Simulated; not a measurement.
# Zn2Ga2, PBE: a self-consistent calculation at fixed positions

Program: an electronic-structure code (development build), plane waves with its own PAW datasets. The cell is a known structure type with other elements put in, at an estimated volume. It was generated, and needn't be a real material.

## Input

Lengths are in Å, energies in eV and positions fractional. Keys for the starting density, mixing and convergence are left out.

```yaml
crystal:
  lattice:
    - [4.134464, 0.0, 0.0]
    - [0.0, 4.134464, 0.0]
    - [0.0, 0.0, 3.964752]
  atoms:
    - { symbol: Zn, position: [0.0, 0.5, 0.5] }
    - { symbol: Zn, position: [0.5, 0.0, 0.5] }
    - { symbol: Ga, position: [0.0, 0.0, 0.0] }
    - { symbol: Ga, position: [0.5, 0.5, 0.0] }
kpoints:
  mp_grid: { grid: [4, 4, 5], shift: [0.0, 0.0, 0.0] }
magnetization:
  spin_polarized: false
scf:
  occupations: { method: gaussian, width: 0.161 }
  lower_state_search: "off"
hamiltonian:
  pseudopotentials: { kind: paw }
  xc: pbe
basis:
  ecutwfc: 420
```

## Result

- Free energy: -14203.8879 eV per cell, -3550.9720 eV per atom (its zero depends on the PAW datasets)
- Energy extrapolated to zero smearing: -14203.8809 eV per cell
- Valence electrons: 50
- k-points at the start of the run: 18
- Spin: not polarised

Electrons near each atom are the smooth valence density's integral over a sphere (radii in Å: Zn 1.40, Ga 1.40). The spheres may overlap, only waves up to 11 Å⁻¹ are summed, and the values aren't ionic charges.

| Atom | Electrons |
|---|---|
| Zn 1 | 11.11 |
| Zn 2 | 11.11 |
| Ga 3 | 11.87 |
| Ga 4 | 11.87 |

Long-wave Fourier components of the smooth valence density, as its integral over the cell times exp(-iG·r), in electrons:

| h k l | d, Å | Re | Im |
|---|---|---|---|
| 0 0 1 | 3.965 | 1.47 | 0.00 |
| 1 1 0 | 2.924 | 1.29 | 0.00 |
| 1 -1 0 | 2.924 | 1.29 | 0.00 |
| 1 1 1 | 2.353 | 30.0 | 0.00 |
| 1 1 -1 | 2.353 | 30.0 | 0.00 |
| 1 -1 1 | 2.353 | 30.0 | 0.00 |
| 1 -1 -1 | 2.353 | 30.0 | 0.00 |
| 0 2 0 | 2.067 | 27.3 | 0.00 |
| 2 0 0 | 2.067 | 27.3 | 0.00 |
| 0 0 2 | 1.982 | 26.3 | 0.00 |
| 0 2 1 | 1.833 | 1.09 | 0.00 |
| 0 2 -1 | 1.833 | 1.09 | 0.00 |
| 2 0 1 | 1.833 | 1.09 | 0.00 |
| 2 0 -1 | 1.833 | 1.09 | 0.00 |

This state isn't known to be the ground state.
